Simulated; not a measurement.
# Sb4Os2, a composed functional: a self-consistent calculation at fixed positions

Program: an electronic-structure code (development build), plane waves with its own PAW datasets. The cell is strained, with displaced atoms. It was generated, and needn't be a real material.

## Input

Lengths are in Å, energies in eV and positions fractional. Keys for the starting density, mixing and convergence are left out.

```yaml
crystal:
  lattice:
    - [5.724374, -0.038675, -0.149517]
    - [-0.043523, 6.837276, 0.277772]
    - [-0.080828, 0.133437, 3.305121]
  atoms:
    - { symbol: Sb, position: [0.161328, 0.338816, 0.985701], spin: 0.0 }
    - { symbol: Sb, position: [0.804403, 0.673685, 0.039259], spin: 0.0 }
    - { symbol: Sb, position: [0.663892, 0.090596, 0.435774], spin: 0.0 }
    - { symbol: Sb, position: [0.32694, 0.885444, 0.423471], spin: 0.0 }
    - { symbol: Os, position: [0.031508, 0.975659, 0.042331], spin: 2.0 }
    - { symbol: Os, position: [0.49914, 0.486022, 0.553284], spin: 2.0 }
kpoints:
  mp_grid: { grid: [2, 2, 3], shift: [0, 0, 0] }
magnetization:
  spin_polarized: true
scf:
  occupations: { method: fermi_dirac }
hamiltonian:
  pseudopotentials: { kind: paw }
  xc:
    exchange: pbe
    correlation: pbe
    exx: { coeff: 0.169, omega: 0.109 }
basis:
  ecutwfc: 420
```

## Result

The hybrid ran on the mesh above. Its free energy and density were then corrected to a 3×3×6 mesh, by adding the change that a PBE run showed between the two meshes.

- Free energy: -48715.1017 eV per cell, -8119.1836 eV per atom (its zero depends on the PAW datasets)
- Valence electrons: 92
- k-points at the start of the run: 8
- Spin: collinear, with every site's spin moment under 0.01 μB

Electrons near each atom are the smooth valence density's integral over a sphere (radii in Å: Sb 1.40, Os 1.40). The spheres may overlap, only waves up to 11 Å⁻¹ are summed, and the values aren't ionic charges.

| Atom | Electrons |
|---|---|
| Sb 1 | 13.22 |
| Sb 2 | 13.30 |
| Sb 3 | 13.36 |
| Sb 4 | 13.92 |
| Os 5 | 15.54 |
| Os 6 | 14.74 |

Long-wave Fourier components of the smooth valence density, as its integral over the cell times exp(-iG·r), in electrons:

| h k l | d, Å | Re | Im |
|---|---|---|---|
| 0 1 0 | 6.820 | 7.78 | 3.01 |
| 1 0 0 | 5.719 | -1.68 | -1.98 |
| 1 -1 0 | 4.404 | 15.5 | -2.39 |
| 1 1 0 | 4.361 | 4.73 | -0.66 |
| 0 2 0 | 3.410 | 15.3 | 6.48 |
| 0 0 1 | 3.294 | 1.75 | -9.03 |
| 0 1 1 | 3.064 | 0.06 | -9.63 |
| 1 -2 0 | 2.942 | -34.7 | -4.08 |
| 1 0 -1 | 2.918 | 30.4 | 0.85 |
| 1 2 0 | 2.916 | 21.6 | 1.86 |
| 0 1 -1 | 2.877 | -8.04 | 11.9 |
| 2 0 0 | 2.859 | -2.60 | -6.05 |
| 1 0 1 | 2.795 | 32.1 | -2.93 |
| 1 -1 -1 | 2.760 | 25.1 | -7.47 |

This state isn't known to be the ground state.
